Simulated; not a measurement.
# Cl4FeBe, a composed functional: a self-consistent calculation at fixed positions

Program: an electronic-structure code (development build), plane waves with its own PAW datasets. The cell is a crystal's, with a point defect. It was generated, and needn't be a real material.

## Input

Lengths are in Å, energies in eV and positions fractional. Keys for the starting density, mixing and convergence are left out.

```yaml
crystal:
  lattice:
    - [0.079789, 0.040484, 5.355062]
    - [5.211255, 0.070423, 0.080675]
    - [2.631072, 5.152437, -2.599216]
  atoms:
    - { symbol: Cl, position: [0.144318, 0.123732, 0.259349], spin: 0.0 }
    - { symbol: Cl, position: [0.892536, 0.919443, 0.768512], spin: 0.0 }
    - { symbol: Cl, position: [0.367197, 0.309913, 0.775073], spin: 0.0 }
    - { symbol: Cl, position: [0.611008, 0.670617, 0.255366], spin: 0.0 }
    - { symbol: Fe, position: [0.239551, 0.003546, 0.011298], spin: 4.0 }
    - { symbol: Be, position: [0.747395, 0.988542, 0.013061], spin: 0.0 }
kpoints:
  mp_grid: { grid: [4, 4, 4], shift: [0, 0, 0] }
magnetization:
  spin_polarized: true
scf:
  occupations: { method: fermi_dirac }
hamiltonian:
  pseudopotentials: { kind: paw }
  xc: { exchange: pbe, correlation: pbe, exx: { coeff: 0.383 } }
total_charge: 1
basis:
  ecutwfc: 420
```

## Result

- Free energy: -8905.0180 eV per cell, -1484.1697 eV per atom (its zero depends on the PAW datasets)
- Energy extrapolated to zero smearing: -8905.0180 eV per cell
- Valence electrons: 45
- k-points at the start of the run: 36
- Spin: collinear
- Total spin moment of the cell: about 5.0 μB

Electrons near each atom are the smooth valence density's integral over a sphere (radii in Å: Cl 1.28, Fe 1.40, Be 1.31). The spheres may overlap, only waves up to 11 Å⁻¹ are summed, and the values aren't ionic charges. The spin moments are the program's own, from other spheres that don't overlap.

| Atom | Electrons | Spin moment, μB |
|---|---|---|
| Cl 1 | 6.24 | 0.15 |
| Cl 2 | 6.31 | 0.13 |
| Cl 3 | 6.37 | 0.14 |
| Cl 4 | 6.31 | 0.12 |
| Fe 5 | 16.08 | 3.89 |
| Be 6 | 1.85 | 0.00 |

Long-wave Fourier components of the smooth valence density, as its integral over the cell times exp(-iG·r), in electrons:

| h k l | d, Å | Re | Im |
|---|---|---|---|
| 0 0 1 | 5.136 | 15.8 | -1.18 |
| 1 0 0 | 4.775 | 0.61 | -13.8 |
| 1 0 -1 | 4.719 | 1.77 | -13.8 |
| 0 1 1 | 4.694 | 17.6 | -0.27 |
| 0 1 0 | 4.597 | 18.1 | -1.63 |
| 1 1 0 | 3.790 | -1.25 | -12.5 |
| 1 -1 -1 | 3.678 | 0.86 | -11.5 |
| 1 1 1 | 3.093 | -14.1 | -8.70 |
| 1 1 -1 | 3.008 | 14.3 | -10.4 |
| 1 -1 -2 | 3.002 | -10.9 | -13.1 |
| 1 -1 0 | 2.978 | 14.2 | -10.5 |
| 1 0 1 | 2.903 | -0.24 | -9.77 |
| 0 1 2 | 2.896 | 9.26 | -0.47 |
| 1 0 -2 | 2.866 | 1.86 | -9.55 |

This state isn't known to be the ground state.
